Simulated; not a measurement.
# Ca4Sr4Ge4Zn, PBE: a self-consistent calculation at fixed positions

Program: an electronic-structure code (development build), plane waves with its own PAW datasets. The cell is a crystal's, with a point defect. It was generated, and needn't be a real material.

## Input

Lengths are in Å, energies in eV and positions fractional. Keys for the starting density, mixing and convergence are left out.

```yaml
crystal:
  lattice:
    - [8.091197, 0.020702, -0.062432]
    - [0.012611, 5.061739, 0.110043]
    - [-0.070578, 0.20421, 9.054171]
  atoms:
    - { symbol: Ca, position: [0.150502, 0.252455, 0.067703] }
    - { symbol: Ca, position: [0.35391, 0.748278, 0.577888] }
    - { symbol: Ca, position: [0.649635, 0.246554, 0.427662] }
    - { symbol: Ca, position: [0.860235, 0.748017, 0.925629] }
    - { symbol: Sr, position: [0.023005, 0.250041, 0.677875] }
    - { symbol: Sr, position: [0.480956, 0.742675, 0.178899] }
    - { symbol: Sr, position: [0.523285, 0.24204, 0.816478] }
    - { symbol: Sr, position: [0.982873, 0.746864, 0.323001] }
    - { symbol: Ge, position: [0.266187, 0.246636, 0.390129] }
    - { symbol: Ge, position: [0.228858, 0.760527, 0.895183] }
    - { symbol: Ge, position: [0.766928, 0.24754, 0.110321] }
    - { symbol: Ge, position: [0.737012, 0.744289, 0.607439] }
    - { symbol: Zn, position: [0.922907, 0.246584, 0.355592] }
kpoints:
  mp_grid: { grid: [3, 4, 2], shift: [0.5, 0.5, 0.5] }
magnetization:
  spin_polarized: false
scf:
  occupations: { method: fermi_dirac }
  lower_state_search: "off"
hamiltonian:
  pseudopotentials: { kind: paw }
  xc: pbe
basis:
  ecutwfc: 420
```

## Result

- Free energy: -41948.1971 eV per cell, -3226.7844 eV per atom (its zero depends on the PAW datasets)
- Energy extrapolated to zero smearing: -41948.1670 eV per cell
- Valence electrons: 148
- k-points at the start of the run: 12
- Spin: not polarised

Electrons near each atom are the smooth valence density's integral over a sphere (radii in Å: Ca 1.40, Sr 1.40, Ge 1.40, Zn 1.40). The spheres may overlap, only waves up to 11 Å⁻¹ are summed, and the values aren't ionic charges.

| Atom | Electrons |
|---|---|
| Ca 1 | 8.50 |
| Ca 2 | 8.48 |
| Ca 3 | 8.68 |
| Ca 4 | 8.48 |
| Sr 5 | 8.05 |
| Sr 6 | 8.00 |
| Sr 7 | 8.00 |
| Sr 8 | 8.19 |
| Ge 9 | 12.88 |
| Ge 10 | 12.89 |
| Ge 11 | 12.94 |
| Ge 12 | 12.84 |
| Zn 13 | 11.64 |

Long-wave Fourier components of the smooth valence density, as its integral over the cell times exp(-iG·r), in electrons:

| h k l | d, Å | Re | Im |
|---|---|---|---|
| 0 0 1 | 9.047 | -7.21 | -8.79 |
| 1 0 0 | 8.090 | 11.1 | 5.05 |
| 1 0 -1 | 6.078 | -1.22 | 3.06 |
| 1 0 1 | 5.984 | 6.92 | -11.2 |
| 0 1 0 | 5.058 | 0.80 | -10.5 |
| 0 0 2 | 4.523 | 8.57 | 9.68 |
| 0 1 1 | 4.501 | -25.9 | 6.96 |
| 0 1 -1 | 4.334 | 26.9 | 6.15 |
| 1 1 0 | 4.300 | 4.87 | -8.91 |
| 1 -1 0 | 4.278 | -4.88 | 7.13 |
| 2 0 0 | 4.045 | -22.4 | 7.51 |
| 1 0 -2 | 3.975 | -20.6 | -11.0 |
| 1 -1 -1 | 3.938 | -21.7 | -8.91 |
| 1 1 1 | 3.928 | 7.63 | 1.18 |

This state isn't known to be the ground state.
